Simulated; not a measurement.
# Zn2Br4, revPBE: a self-consistent calculation at fixed positions

Program: an electronic-structure code (development build), plane waves with its own PAW datasets. The cell is a known structure type with other elements put in, then strained and with its atoms displaced. It was generated, and needn't be a real material.

## Input

Lengths are in Å, energies in eV and positions fractional. Keys for the starting density, mixing and convergence are left out.

```yaml
crystal:
  lattice:
    - [4.01296, -0.130666, 0.003128]
    - [-0.130666, 3.969794, -0.022107]
    - [0.00902, -0.06375, 11.472128]
  atoms:
    - { symbol: Zn, position: [0.997099, 0.980236, 0.991447] }
    - { symbol: Zn, position: [0.441856, 0.487258, 0.497772] }
    - { symbol: Br, position: [0.994891, 0.521831, 0.129834] }
    - { symbol: Br, position: [0.017654, 0.551311, 0.63739] }
    - { symbol: Br, position: [0.473084, 0.012507, 0.377907] }
    - { symbol: Br, position: [0.491666, 0.955975, 0.876054] }
kpoints:
  mp_grid: { grid: [5, 5, 2], shift: [0.0, 0.0, 0.5] }
magnetization:
  spin_polarized: false
scf:
  occupations: { method: fermi_dirac }
  lower_state_search: "off"
hamiltonian:
  pseudopotentials: { kind: paw }
  xc: revpbe
basis:
  ecutwfc: 420
```

## Result

- Free energy: -17801.6005 eV per cell, -2966.9334 eV per atom (its zero depends on the PAW datasets)
- Energy extrapolated to zero smearing: -17801.6005 eV per cell
- Valence electrons: 52
- k-points at the start of the run: 25
- Spin: not polarised

Electrons near each atom are the smooth valence density's integral over a sphere (radii in Å: Zn 1.40, Br 1.40). The spheres may overlap, only waves up to 11 Å⁻¹ are summed, and the values aren't ionic charges.

| Atom | Electrons |
|---|---|
| Zn 1 | 11.18 |
| Zn 2 | 11.20 |
| Br 3 | 6.09 |
| Br 4 | 6.09 |
| Br 5 | 6.14 |
| Br 6 | 6.14 |

Long-wave Fourier components of the smooth valence density, as its integral over the cell times exp(-iG·r), in electrons:

| h k l | d, Å | Re | Im |
|---|---|---|---|
| 0 0 1 | 11.472 | 0.17 | 0.72 |
| 0 0 2 | 5.736 | 20.1 | 1.38 |
| 1 0 0 | 4.006 | 0.68 | -4.53 |
| 0 1 0 | 3.963 | 0.03 | 3.13 |
| 0 0 3 | 3.824 | 0.13 | 0.54 |
| 1 0 1 | 3.784 | 18.1 | 4.87 |
| 1 0 -1 | 3.781 | 17.9 | 3.57 |
| 0 1 -1 | 3.759 | 19.5 | 1.91 |
| 0 1 1 | 3.733 | 16.3 | 3.01 |
| 1 0 2 | 3.286 | 0.18 | -15.5 |
| 1 0 -2 | 3.283 | -0.86 | 9.60 |
| 0 1 -2 | 3.278 | -0.01 | -13.4 |
| 0 1 2 | 3.244 | 1.53 | 13.7 |
| 1 -1 0 | 2.914 | 5.59 | 0.37 |

This state isn't known to be the ground state.
